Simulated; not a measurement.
# C2NH7, a composed functional: a self-consistent calculation at fixed positions

Program: an electronic-structure code (development build), plane waves with its own PAW datasets. The system is an isolated atom, molecule or cluster in a periodic box.

## Input

Lengths are in Å, energies in eV and positions fractional. Keys for the starting density, mixing and convergence are left out.

```yaml
crystal:
  lattice:
    - [10.609647, 0.0, 0.0]
    - [0.0, 9.346738, 0.0]
    - [0.0, 0.0, 9.761612]
  atoms:
    - { symbol: C, position: [0.467571435, 0.522987823, 0.547620877] }
    - { symbol: "N", position: [0.354351529, 0.481843979, 0.494797885] }
    - { symbol: C, position: [0.569166504, 0.521302064, 0.442135535] }
    - { symbol: H, position: [0.498899185, 0.451192966, 0.634273451] }
    - { symbol: H, position: [0.476914095, 0.61803992, 0.603230684] }
    - { symbol: H, position: [0.35803244, 0.38196008, 0.439820913] }
    - { symbol: H, position: [0.336493837, 0.566176751, 0.415602722] }
    - { symbol: H, position: [0.545930919, 0.579519518, 0.365726549] }
    - { symbol: H, position: [0.663506163, 0.568300309, 0.485473416] }
    - { symbol: H, position: [0.581249821, 0.407451438, 0.428425494] }
kpoints:
  mp_grid: { grid: [1, 1, 1], shift: [0.0, 0.0, 0.0] }
magnetization:
  spin_polarized: false
scf:
  occupations: { method: fermi_dirac, width: 0.0185 }
  lower_state_search: "off"
hamiltonian:
  pseudopotentials: { kind: paw }
  xc: { exchange: rpbe, correlation: none }
basis:
  ecutwfc: 420
```

## Result

- Free energy: -979.8084 eV per cell, -97.9808 eV per atom (its zero depends on the PAW datasets)
- Energy extrapolated to zero smearing: -979.8084 eV per cell
- Valence electrons: 20
- k-points at the start of the run: 1
- Spin: not polarised

Electrons near each atom are the smooth valence density's integral over a sphere (radii in Å: C 1.06, N 1.02, H 0.66). The spheres may overlap, only waves up to 11 Å⁻¹ are summed, and the values aren't ionic charges.

| Atom | Electrons |
|---|---|
| C 1 | 5.00 |
| N 2 | 5.42 |
| C 3 | 4.76 |
| H 4 | 0.86 |
| H 5 | 0.95 |
| H 6 | 0.87 |
| H 7 | 0.82 |
| H 8 | 1.08 |
| H 9 | 0.80 |
| H 10 | 0.90 |

Long-wave Fourier components of the smooth valence density, as its integral over the cell times exp(-iG·r), in electrons:

| h k l | d, Å | Re | Im |
|---|---|---|---|
| 1 0 0 | 10.610 | -15.3 | -3.16 |
| 0 0 1 | 9.762 | -17.5 | -1.03 |
| 0 1 0 | 9.347 | -18.0 | 0.91 |
| 1 0 1 | 7.184 | 14.0 | 3.52 |
| 1 0 -1 | 7.184 | 12.6 | 2.60 |
| 1 1 0 | 7.013 | 13.0 | 1.99 |
| 1 -1 0 | 7.013 | 14.6 | 3.88 |
| 0 1 1 | 6.751 | 15.8 | 0.22 |
| 0 1 -1 | 6.751 | 15.9 | -1.60 |
| 1 1 1 | 5.696 | -11.8 | -2.33 |
| 1 1 -1 | 5.696 | -10.7 | -1.88 |
| 1 -1 1 | 5.696 | -13.5 | -4.20 |
| 1 -1 -1 | 5.696 | -12.1 | -2.99 |
| 2 0 0 | 5.305 | 5.86 | 2.71 |

This state isn't known to be the ground state.
